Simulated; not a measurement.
# LuSi2Co2, a composed functional: a self-consistent calculation at fixed positions

Program: an electronic-structure code (development build), plane waves with its own PAW datasets. The cell is a known structure type with other elements put in, at an estimated volume. It was generated, and needn't be a real material.

## Input

Lengths are in Å, energies in eV and positions fractional. Keys for the starting density, mixing and convergence are left out.

```yaml
crystal:
  lattice:
    - [0.0, 3.988834, 0.0]
    - [3.988834, 0.0, 0.0]
    - [1.994417, 1.994417, -4.664785]
  atoms:
    - { symbol: Lu, position: [0.0, 0.0, 0.0] }
    - { symbol: Si, position: [0.3726, 0.3726, 0.2548] }
    - { symbol: Si, position: [0.6274, 0.6274, 0.7452] }
    - { symbol: Co, position: [0.75, 0.25, 0.5] }
    - { symbol: Co, position: [0.25, 0.75, 0.5] }
kpoints:
  mp_grid: { grid: [3, 3, 3], shift: [0, 0, 0] }
magnetization:
  spin_polarized: false
scf:
  occupations: { method: fermi_dirac }
hamiltonian:
  pseudopotentials: { kind: paw }
  xc:
    exchange: pbe
    correlation: pbe
    exx: { coeff: 0.41, omega: 0.335 }
basis:
  ecutwfc: 420
```

## Result

The hybrid ran on the mesh above. Its free energy and density were then corrected to a 5×5×4 mesh, by adding the change that a PBE run showed between the two meshes.

- Free energy: -26253.6789 eV per cell, -5250.7358 eV per atom (its zero depends on the PAW datasets)
- Valence electrons: 67
- k-points at the start of the run: 6
- Spin: not polarised

Electrons near each atom are the smooth valence density's integral over a sphere (radii in Å: Lu 1.40, Si 1.40, Co 1.39). The spheres may overlap, only waves up to 11 Å⁻¹ are summed, and the values aren't ionic charges.

| Atom | Electrons |
|---|---|
| Lu 1 | 22.81 |
| Si 2 | 3.79 |
| Si 3 | 3.79 |
| Co 4 | 17.11 |
| Co 5 | 17.11 |

Long-wave Fourier components of the smooth valence density, as its integral over the cell times exp(-iG·r), in electrons:

| h k l | d, Å | Re | Im |
|---|---|---|---|
| 0 0 1 | 4.665 | -9.14 | 0.00 |
| 0 1 0 | 3.668 | 16.6 | 0.00 |
| 0 1 1 | 3.668 | 16.6 | 0.00 |
| 1 0 0 | 3.668 | 16.6 | 0.00 |
| 1 0 1 | 3.668 | 16.6 | 0.00 |
| 1 1 1 | 2.821 | -6.33 | 0.00 |
| 1 -1 0 | 2.821 | -6.33 | 0.00 |
| 0 1 2 | 2.453 | 15.7 | 0.00 |
| 0 1 -1 | 2.453 | 15.7 | 0.00 |
| 1 0 2 | 2.453 | 15.7 | 0.00 |
| 1 0 -1 | 2.453 | 15.7 | 0.00 |
| 1 1 0 | 2.414 | 37.0 | 0.00 |
| 1 1 2 | 2.414 | 37.0 | 0.00 |
| 1 -1 1 | 2.414 | 37.0 | 0.00 |

This state isn't known to be the ground state.
